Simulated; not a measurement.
# Ni3B6Yb2, PBE: a self-consistent calculation at fixed positions

Program: an electronic-structure code (development build), plane waves with its own PAW datasets. The cell is disordered. It was generated, and needn't be a real material.

## Input

Lengths are in Å, energies in eV and positions fractional. Keys for the starting density, mixing and convergence are left out.

```yaml
crystal:
  lattice:
    - [5.443438, -1.002889, -0.07216]
    - [-0.335518, 4.463915, 0.655465]
    - [0.301656, -0.543492, 5.211828]
  atoms:
    - { symbol: Ni, position: [0.277043, 0.740741, 0.96932] }
    - { symbol: Ni, position: [0.100878, 0.718695, 0.578929] }
    - { symbol: B, position: [0.22573, 0.446789, 0.290092] }
    - { symbol: B, position: [0.755545, 0.651335, 0.770999] }
    - { symbol: B, position: [0.646287, 0.824501, 0.052532] }
    - { symbol: B, position: [0.728975, 0.778489, 0.371149] }
    - { symbol: B, position: [0.369764, 0.322454, 0.007519] }
    - { symbol: B, position: [0.142156, 0.086951, 0.811613] }
    - { symbol: Yb, position: [0.736033, 0.142763, 0.662557] }
    - { symbol: Yb, position: [0.818486, 0.385805, 0.146086] }
    - { symbol: Ni, position: [0.431371, 0.501952, 0.596368] }
kpoints:
  mp_grid: { grid: [4, 4, 4], shift: [0.5, 0.5, 0.0] }
magnetization:
  spin_polarized: false
scf:
  occupations: { method: fermi_dirac }
  lower_state_search: "off"
hamiltonian:
  pseudopotentials: { kind: paw }
  xc: pbe
basis:
  ecutwfc: 420
```

## Result

- Free energy: -46039.0585 eV per cell, -4185.3690 eV per atom (its zero depends on the PAW datasets)
- Energy extrapolated to zero smearing: -46038.9196 eV per cell
- Valence electrons: 120
- k-points at the start of the run: 32
- Spin: not polarised

Electrons near each atom are the smooth valence density's integral over a sphere (radii in Å: Ni 1.38, B 1.15, Yb 1.40). The spheres may overlap, only waves up to 11 Å⁻¹ are summed, and the values aren't ionic charges.

| Atom | Electrons |
|---|---|
| Ni 1 | 18.15 |
| Ni 2 | 17.99 |
| B 3 | 2.85 |
| B 4 | 3.08 |
| B 5 | 3.00 |
| B 6 | 2.94 |
| B 7 | 2.84 |
| B 8 | 2.75 |
| Yb 9 | 22.62 |
| Yb 10 | 22.55 |
| Ni 11 | 18.25 |

Long-wave Fourier components of the smooth valence density, as its integral over the cell times exp(-iG·r), in electrons:

| h k l | d, Å | Re | Im |
|---|---|---|---|
| 1 0 0 | 5.340 | 1.02 | 7.90 |
| 0 0 1 | 5.231 | -6.42 | 20.9 |
| 0 1 0 | 4.370 | -23.0 | 4.90 |
| 1 -1 0 | 3.909 | -36.9 | 4.20 |
| 1 0 1 | 3.884 | 9.56 | -10.6 |
| 1 0 -1 | 3.605 | -5.67 | 6.53 |
| 0 1 1 | 3.448 | -6.27 | 12.2 |
| 0 1 -1 | 3.266 | 6.69 | -10.8 |
| 1 -1 1 | 3.139 | -24.6 | -2.12 |
| 1 -1 -1 | 3.123 | -5.44 | -3.51 |
| 1 1 0 | 3.023 | 43.4 | 12.1 |
| 1 1 1 | 2.713 | -32.1 | -11.6 |
| 2 0 0 | 2.670 | -28.8 | 8.98 |
| 0 0 2 | 2.615 | 11.3 | -43.6 |

This state isn't known to be the ground state.
